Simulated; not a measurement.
# Se8Al5Tl, r2SCAN: a self-consistent calculation at fixed positions

Program: an electronic-structure code (development build), plane waves with its own PAW datasets. The cell is a known structure type with other elements put in, at an estimated volume. It was generated, and needn't be a real material.

## Input

Lengths are in Å, energies in eV and positions fractional. Keys for the starting density, mixing and convergence are left out.

```yaml
crystal:
  lattice:
    - [0.0, 3.616538, 0.0]
    - [9.407607, -1.808269, 0.0]
    - [2.283152, 0.0, -8.702864]
  atoms:
    - { symbol: Se, position: [0.9262, 0.8524, 0.6613] }
    - { symbol: Se, position: [0.0738, 0.1476, 0.3387] }
    - { symbol: Al, position: [0.7954, 0.5908, 0.8336] }
    - { symbol: Al, position: [0.2046, 0.4092, 0.1664] }
    - { symbol: Se, position: [0.6681, 0.3362, 0.007] }
    - { symbol: Se, position: [0.3319, 0.6638, 0.993] }
    - { symbol: Al, position: [0.1571, 0.3142, 0.5181] }
    - { symbol: Al, position: [0.8429, 0.6858, 0.4819] }
    - { symbol: Se, position: [0.585, 0.17, 0.6789] }
    - { symbol: Se, position: [0.415, 0.83, 0.3211] }
    - { symbol: Se, position: [0.2604, 0.5208, 0.6575] }
    - { symbol: Se, position: [0.7396, 0.4792, 0.3425] }
    - { symbol: Al, position: [0.5, 0.0, 0.5] }
    - { symbol: Tl, position: [0.0, 0.0, 0.0] }
kpoints:
  mp_grid: { grid: [5, 2, 2], shift: [0.5, 0.0, 0.5] }
magnetization:
  spin_polarized: false
scf:
  occupations: { method: gaussian, width: 0.0438 }
  lower_state_search: "off"
hamiltonian:
  pseudopotentials: { kind: paw }
  xc: r2scan
basis:
  ecutwfc: 500
```

## Result

- Free energy: -57998.0323 eV per cell, -4142.7166 eV per atom (its zero depends on the PAW datasets)
- Energy extrapolated to zero smearing: -57998.0323 eV per cell
- Valence electrons: 156
- k-points at the start of the run: 10
- Spin: not polarised

Electrons near each atom are the smooth valence density's integral over a sphere (radii in Å: Se 1.40, Al 1.40, Tl 1.40). The spheres may overlap, only waves up to 11 Å⁻¹ are summed, and the values aren't ionic charges.

| Atom | Electrons |
|---|---|
| Se 1 | 15.25 |
| Se 2 | 15.25 |
| Al 3 | 2.18 |
| Al 4 | 2.18 |
| Se 5 | 15.16 |
| Se 6 | 15.16 |
| Al 7 | 2.19 |
| Al 8 | 2.19 |
| Se 9 | 15.19 |
| Se 10 | 15.19 |
| Se 11 | 15.24 |
| Se 12 | 15.24 |
| Al 13 | 2.26 |
| Tl 14 | 11.09 |

Long-wave Fourier components of the smooth valence density, as its integral over the cell times exp(-iG·r), in electrons:

| h k l | d, Å | Re | Im |
|---|---|---|---|
| 0 1 0 | 9.100 | -4.61 | 0.00 |
| 0 0 1 | 8.703 | -8.40 | 0.00 |
| 0 1 1 | 7.279 | -8.40 | 0.00 |
| 0 1 -1 | 5.618 | -3.45 | 0.00 |
| 0 2 0 | 4.550 | 1.36 | 0.00 |
| 0 2 1 | 4.532 | 1.37 | 0.00 |
| 0 1 2 | 4.382 | -7.22 | 0.00 |
| 0 0 2 | 4.351 | -0.42 | 0.00 |
| 0 2 -1 | 3.668 | -12.2 | 0.00 |
| 0 2 2 | 3.640 | 0.77 | 0.00 |
| 0 1 -2 | 3.587 | -8.47 | 0.00 |
| 1 0 0 | 3.547 | -4.14 | 0.00 |
| 1 -1 0 | 3.547 | -4.14 | 0.00 |
| 1 0 1 | 3.343 | -5.33 | 0.00 |

This state isn't known to be the ground state.
